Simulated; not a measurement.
# F2Ga6Pr4, r2SCAN: a self-consistent calculation at fixed positions

Program: an electronic-structure code (development build), plane waves with its own PAW datasets. The cell is a known structure type with other elements put in, then strained and with its atoms displaced. It was generated, and needn't be a real material.

## Input

Lengths are in Å, energies in eV and positions fractional. Keys for the starting density, mixing and convergence are left out.

```yaml
crystal:
  lattice:
    - [4.041582, -0.015789, 0.009187]
    - [-2.034464, 3.498033, -0.014965]
    - [0.036341, -0.047368, 16.000502]
  atoms:
    - { symbol: F, position: [0.004037, 0.004226, 0.501166] }
    - { symbol: F, position: [0.0094, 0.002725, 0.999791] }
    - { symbol: Ga, position: [0.676363, 0.832141, 0.252235] }
    - { symbol: Ga, position: [0.819632, 0.640633, 0.748167] }
    - { symbol: Ga, position: [0.166572, 0.837113, 0.245553] }
    - { symbol: Ga, position: [0.332226, 0.165935, 0.750436] }
    - { symbol: Ga, position: [0.151017, 0.338126, 0.249677] }
    - { symbol: Ga, position: [0.85253, 0.170478, 0.746978] }
    - { symbol: Pr, position: [0.676738, 0.360603, 0.369556] }
    - { symbol: Pr, position: [0.341402, 0.663791, 0.867042] }
    - { symbol: Pr, position: [0.65327, 0.340974, 0.126114] }
    - { symbol: Pr, position: [0.339024, 0.667188, 0.629188] }
kpoints:
  mp_grid: { grid: [5, 5, 2], shift: [0.5, 0.0, 0.5] }
magnetization:
  spin_polarized: false
scf:
  occupations: { method: fermi_dirac }
  lower_state_search: standard
hamiltonian:
  pseudopotentials: { kind: paw }
  xc: r2scan
basis:
  ecutwfc: 500
```

## Result

- Free energy: -52137.3876 eV per cell, -4344.7823 eV per atom (its zero depends on the PAW datasets)
- Energy extrapolated to zero smearing: -52136.7659 eV per cell
- Valence electrons: 144
- k-points at the start of the run: 25
- Spin: not polarised

Electrons near each atom are the smooth valence density's integral over a sphere (radii in Å: F 0.96, Ga 1.40, Pr 1.40). The spheres may overlap, only waves up to 11 Å⁻¹ are summed, and the values aren't ionic charges.

| Atom | Electrons |
|---|---|
| F 1 | 6.64 |
| F 2 | 6.64 |
| Ga 3 | 14.12 |
| Ga 4 | 14.15 |
| Ga 5 | 14.07 |
| Ga 6 | 14.18 |
| Ga 7 | 14.10 |
| Ga 8 | 14.13 |
| Pr 9 | 10.59 |
| Pr 10 | 10.62 |
| Pr 11 | 10.56 |
| Pr 12 | 10.59 |

Long-wave Fourier components of the smooth valence density, as its integral over the cell times exp(-iG·r), in electrons:

| h k l | d, Å | Re | Im |
|---|---|---|---|
| 0 0 1 | 16.000 | -0.12 | 0.37 |
| 0 0 2 | 8.000 | -62.9 | -1.22 |
| 0 0 3 | 5.333 | 0.50 | -0.65 |
| 0 0 4 | 4.000 | 43.7 | 0.07 |
| 1 -1 0 | 3.509 | 10.0 | -0.46 |
| 0 1 0 | 3.490 | 5.20 | -0.40 |
| 1 0 0 | 3.486 | 9.22 | 0.21 |
| 1 -1 1 | 3.433 | -0.65 | -0.97 |
| 1 -1 -1 | 3.423 | 0.78 | -0.82 |
| 0 1 -1 | 3.414 | -1.42 | 0.20 |
| 1 0 1 | 3.406 | 0.08 | -2.34 |
| 0 1 1 | 3.406 | 2.27 | -0.97 |
| 1 0 -1 | 3.405 | -1.30 | 0.41 |
| 1 -1 2 | 3.222 | 2.29 | -0.29 |

This state isn't known to be the ground state.
